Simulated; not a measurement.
# Se8Sn2Cd2Cu4, PBE: a self-consistent calculation at fixed positions

Program: an electronic-structure code (development build), plane waves with its own PAW datasets. The cell is a slab in vacuum. It was generated, and needn't be a real material.

## Input

Lengths are in Å, energies in eV and positions fractional. Keys for the starting density, mixing and convergence are left out.

```yaml
crystal:
  lattice:
    - [6.942273, 0.0, 0.0]
    - [2.387216, 5.306342, 0.0]
    - [0.0, 0.0, 24.57826256]
  atoms:
    - { symbol: Se, position: [0.785731, 0.369121, 0.32394119] }
    - { symbol: Se, position: [0.198613, 0.169406, 0.53783182] }
    - { symbol: Se, position: [0.68882, 0.363924, 0.47713389] }
    - { symbol: Se, position: [0.061057, 0.248132, 0.69832298] }
    - { symbol: Se, position: [0.005183, 0.718536, 0.43396616] }
    - { symbol: Se, position: [0.410828, 0.53165, 0.64368677] }
    - { symbol: Se, position: [0.422073, 0.054548, 0.36546306] }
    - { symbol: Se, position: [0.818199, 0.859878, 0.5734252] }
    - { symbol: Sn, position: [0.156046, 0.428585, 0.35259644] }
    - { symbol: Sn, position: [0.500594, 0.26666, 0.56095269] }
    - { symbol: Cd, position: [0.33957, 0.824654, 0.45924054] }
    - { symbol: Cd, position: [0.736429, 0.660445, 0.65458004] }
    - { symbol: Cu, position: [0.535493, 0.718556, 0.30167703] }
    - { symbol: Cu, position: [0.953488, 0.544869, 0.50338978] }
    - { symbol: Cu, position: [0.730202, 0.118909, 0.40192066] }
    - { symbol: Cu, position: [0.14711, 0.93218, 0.62277476] }
kpoints:
  mp_grid: { grid: [3, 4, 1], shift: [0.5, 0.5, 0.0] }
magnetization:
  spin_polarized: false
scf:
  occupations: { method: fermi_dirac }
hamiltonian:
  pseudopotentials: { kind: paw }
  xc: pbe
basis:
  ecutwfc: 420
efield:
  axis: 3
  dipole_correction: true
```

## Result

- Free energy: -98810.5750 eV per cell, -6175.6609 eV per atom (its zero depends on the PAW datasets)
- Energy extrapolated to zero smearing: -98810.4289 eV per cell
- Valence electrons: 272
- k-points at the start of the run: 6
- Spin: not polarised

Electrons near each atom are the smooth valence density's integral over a sphere (radii in Å: Se 1.40, Sn 1.40, Cd 1.40, Cu 1.40). The spheres may overlap, only waves up to 11 Å⁻¹ are summed, and the values aren't ionic charges.

| Atom | Electrons |
|---|---|
| Se 1 | 15.13 |
| Se 2 | 15.17 |
| Se 3 | 15.11 |
| Se 4 | 14.78 |
| Se 5 | 15.35 |
| Se 6 | 15.05 |
| Se 7 | 15.32 |
| Se 8 | 15.15 |
| Sn 9 | 12.40 |
| Sn 10 | 12.40 |
| Cd 11 | 18.64 |
| Cd 12 | 18.68 |
| Cu 13 | 18.51 |
| Cu 14 | 18.99 |
| Cu 15 | 18.58 |
| Cu 16 | 18.37 |

Long-wave Fourier components of the smooth valence density, as its integral over the cell times exp(-iG·r), in electrons:

| h k l | d, Å | Re | Im |
|---|---|---|---|
| 0 0 1 | 24.578 | -198 | -6.20 |
| 0 0 2 | 12.289 | 47.7 | 4.23 |
| 0 0 3 | 8.193 | 46.4 | 1.56 |
| 1 0 0 | 6.331 | 3.28 | 11.9 |
| 0 0 4 | 6.145 | -34.3 | 0.40 |
| 1 0 1 | 6.131 | 7.53 | 18.5 |
| 1 0 -1 | 6.131 | -22.5 | -31.9 |
| 1 0 2 | 5.628 | 1.89 | -19.2 |
| 1 0 -2 | 5.628 | 29.5 | 13.9 |
| 0 1 0 | 5.306 | -10.6 | 6.30 |
| 1 1 0 | 5.268 | -8.32 | -30.0 |
| 0 1 1 | 5.187 | -1.14 | -4.22 |
| 0 1 -1 | 5.187 | 5.05 | -5.65 |
| 1 1 1 | 5.151 | 6.11 | 7.01 |

This state isn't known to be the ground state.
